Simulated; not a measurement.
# AgSi2, r2SCAN0: a self-consistent calculation at fixed positions

Program: an electronic-structure code (development build), plane waves with its own PAW datasets. The cell is a known structure type with other elements put in, then strained and with its atoms displaced. It was generated, and needn't be a real material.

## Input

Lengths are in Å, energies in eV and positions fractional. Keys for the starting density, mixing and convergence are left out.

```yaml
crystal:
  lattice:
    - [3.696274, -0.015302, 0.008281]
    - [-1.861389, 3.284026, -0.091845]
    - [0.009457, -0.115651, 4.236406]
  atoms:
    - { symbol: Ag, position: [0.086147, 0.057355, 0.028948] }
    - { symbol: Si, position: [0.403689, 0.666574, 0.412187] }
    - { symbol: Si, position: [0.668699, 0.299744, 0.484127] }
kpoints:
  mp_grid: { grid: [3, 3, 3], shift: [0, 0, 0] }
magnetization:
  spin_polarized: false
scf:
  occupations: { method: fermi_dirac }
hamiltonian:
  pseudopotentials: { kind: paw }
  xc: r2scan0
basis:
  ecutwfc: 500
```

## Result

The hybrid ran on the mesh above. Its free energy and density were then corrected to a 6×6×4 mesh, by adding the change that an r2SCAN run showed between the two meshes.

- Free energy: -8878.5687 eV per cell, -2959.5229 eV per atom (its zero depends on the PAW datasets)
- Valence electrons: 27
- k-points at the start of the run: 14
- Spin: not polarised

Electrons near each atom are the smooth valence density's integral over a sphere (radii in Å: Ag 1.40, Si 1.40). The spheres may overlap, only waves up to 11 Å⁻¹ are summed, and the values aren't ionic charges.

| Atom | Electrons |
|---|---|
| Ag 1 | 18.12 |
| Si 2 | 3.97 |
| Si 3 | 3.89 |

Long-wave Fourier components of the smooth valence density, as its integral over the cell times exp(-iG·r), in electrons:

| h k l | d, Å | Re | Im |
|---|---|---|---|
| 0 0 1 | 4.232 | 11.1 | -4.10 |
| 0 1 0 | 3.273 | 11.4 | -4.86 |
| 1 -1 0 | 3.229 | 12.1 | -2.02 |
| 1 0 0 | 3.208 | 9.57 | -6.44 |
| 0 1 -1 | 2.659 | 11.6 | -2.10 |
| 1 -1 1 | 2.606 | 11.3 | -4.06 |
| 1 0 -1 | 2.585 | 11.4 | -4.48 |
| 1 -1 -1 | 2.531 | 11.2 | -0.08 |
| 1 0 1 | 2.529 | 8.85 | -7.27 |
| 0 1 1 | 2.524 | 9.96 | -5.45 |
| 0 0 2 | 2.116 | 8.79 | -3.02 |
| 1 -2 0 | 1.885 | 7.31 | 1.50 |
| 1 1 0 | 1.872 | 4.45 | -5.96 |
| 2 -1 0 | 1.848 | 5.34 | -4.78 |

This state isn't known to be the ground state.
